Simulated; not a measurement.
# Cs2F6Co, LDA: a self-consistent calculation at fixed positions

Program: an electronic-structure code (development build), plane waves with its own PAW datasets. The cell is a slab in vacuum. It was generated, and needn't be a real material.

## Input

Lengths are in Å, energies in eV and positions fractional. Keys for the starting density, mixing and convergence are left out.

```yaml
crystal:
  lattice:
    - [6.363584, 0.0, 0.0]
    - [0.043049, 6.334085, 0.0]
    - [0.0, 0.0, 19.72742256]
  atoms:
    - { symbol: Cs, position: [0.89645, 0.596272, 0.54418603] }
    - { symbol: Cs, position: [0.393133, 0.095127, 0.54304493] }
    - { symbol: F, position: [0.098815, 0.294358, 0.4308723] }
    - { symbol: F, position: [0.707725, 0.289012, 0.43087757] }
    - { symbol: F, position: [0.70204, 0.903782, 0.43090391] }
    - { symbol: F, position: [0.101506, 0.902425, 0.43138722] }
    - { symbol: F, position: [0.897441, 0.09708, 0.51843579] }
    - { symbol: F, position: [0.396714, 0.59126, 0.5691277] }
    - { symbol: Co, position: [0.901291, 0.098828, 0.4310863] }
kpoints:
  mp_grid: { grid: [3, 3, 1], shift: [0.5, 0.0, 0.0] }
magnetization:
  spin_polarized: false
scf:
  occupations: { method: fermi_dirac }
  lower_state_search: "off"
hamiltonian:
  pseudopotentials: { kind: paw }
  xc: lda
efield:
  axis: 3
  dipole_correction: true
basis:
  ecutwfc: 420
```

## Result

- Free energy: -20835.4386 eV per cell, -2315.0487 eV per atom (its zero depends on the PAW datasets)
- Energy extrapolated to zero smearing: -20835.2929 eV per cell
- Valence electrons: 77
- k-points at the start of the run: 5
- Spin: not polarised

Electrons near each atom are the smooth valence density's integral over a sphere (radii in Å: Cs 1.40, F 0.96, Co 1.39). The spheres may overlap, only waves up to 11 Å⁻¹ are summed, and the values aren't ionic charges.

| Atom | Electrons |
|---|---|
| Cs 1 | 6.65 |
| Cs 2 | 6.65 |
| F 3 | 6.65 |
| F 4 | 6.68 |
| F 5 | 6.64 |
| F 6 | 6.64 |
| F 7 | 6.68 |
| F 8 | 6.57 |
| Co 9 | 18.88 |

Long-wave Fourier components of the smooth valence density, as the integral over the cell of the density times exp(-iG·r), in electrons:

| h k l | d, Å | Re | Im |
|---|---|---|---|
| 0 0 1 | 19.727 | -70.6 | -10.4 |
| 0 0 2 | 9.864 | 53.2 | 18.4 |
| 0 0 3 | 6.576 | -28.9 | -21.9 |
| 1 0 0 | 6.363 | 19.4 | 13.5 |
| 0 1 0 | 6.334 | 19.6 | -14.1 |
| 1 0 1 | 6.056 | -10.9 | -22.3 |
| 1 0 -1 | 6.056 | -25.1 | -2.78 |
| 0 1 1 | 6.031 | -25.3 | 2.96 |
| 0 1 -1 | 6.031 | -11.1 | 23.2 |
| 1 0 2 | 5.347 | 1.53 | 27.1 |
| 1 0 -2 | 5.347 | 26.6 | -7.45 |
| 0 1 2 | 5.330 | 26.8 | 7.71 |
| 0 1 -2 | 5.330 | 1.78 | -28.2 |
| 0 0 4 | 4.932 | 3.38 | 20.3 |

This state isn't known to be the ground state. Spin polarisation was switched off, and a magnetic state may lie much lower.
